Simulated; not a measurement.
# Hf, r2SCAN50: a self-consistent calculation at fixed positions

Program: an electronic-structure code (development build), plane waves with its own PAW datasets. The system is an isolated atom, molecule or cluster in a periodic box.

## Input

Lengths are in Å, energies in eV and positions fractional. Keys for the starting density, mixing and convergence are left out.

```yaml
crystal:
  lattice:
    - [8.738254, 0.0, 0.0]
    - [0.0, 8.537016, 0.0]
    - [0.0, 0.0, 8.910349]
  atoms:
    - { symbol: Hf, position: [0.5, 0.5, 0.5], spin: 2.0 }
kpoints:
  mp_grid: { grid: [1, 1, 1], shift: [0, 0, 0] }
magnetization:
  spin_polarized: true
scf:
  occupations: { method: fermi_dirac }
hamiltonian:
  pseudopotentials: { kind: paw }
  xc: r2scan50
basis:
  ecutwfc: 500
```

## Result

- Free energy: -15718.7899 eV per cell, -15718.7899 eV per atom (its zero depends on the PAW datasets)
- Energy extrapolated to zero smearing: -15718.7899 eV per cell
- Valence electrons: 26
- k-points at the start of the run: 1
- Spin: collinear
- Total spin moment of the cell: about 2.0 μB

Electrons near each atom are the smooth valence density's integral over a sphere (radii in Å: Hf 1.40). The spheres may overlap, only waves up to 11 Å⁻¹ are summed, and the values aren't ionic charges. The spin moments are the program's own, from other spheres that don't overlap.

| Atom | Electrons | Spin moment, μB |
|---|---|---|
| Hf 1 | 23.70 | 2.01 |

Long-wave Fourier components of the smooth valence density, as its integral over the cell times exp(-iG·r), in electrons:

| h k l | d, Å | Re | Im |
|---|---|---|---|
| 0 0 1 | 8.910 | -24.5 | 0.00 |
| 1 0 0 | 8.738 | -24.4 | 0.00 |
| 0 1 0 | 8.537 | -24.3 | 0.00 |
| 1 0 1 | 6.239 | 23.1 | 0.00 |
| 1 0 -1 | 6.239 | 23.1 | 0.00 |
| 0 1 1 | 6.164 | 23.0 | 0.00 |
| 0 1 -1 | 6.164 | 23.0 | 0.00 |
| 1 1 0 | 6.106 | 23.0 | 0.00 |
| 1 -1 0 | 6.106 | 23.0 | 0.00 |
| 1 1 1 | 5.037 | -21.9 | 0.00 |
| 1 1 -1 | 5.037 | -21.9 | 0.00 |
| 1 -1 1 | 5.037 | -21.9 | 0.00 |
| 1 -1 -1 | 5.037 | -21.9 | 0.00 |
| 0 0 2 | 4.455 | 21.1 | 0.00 |

This state isn't known to be the ground state.
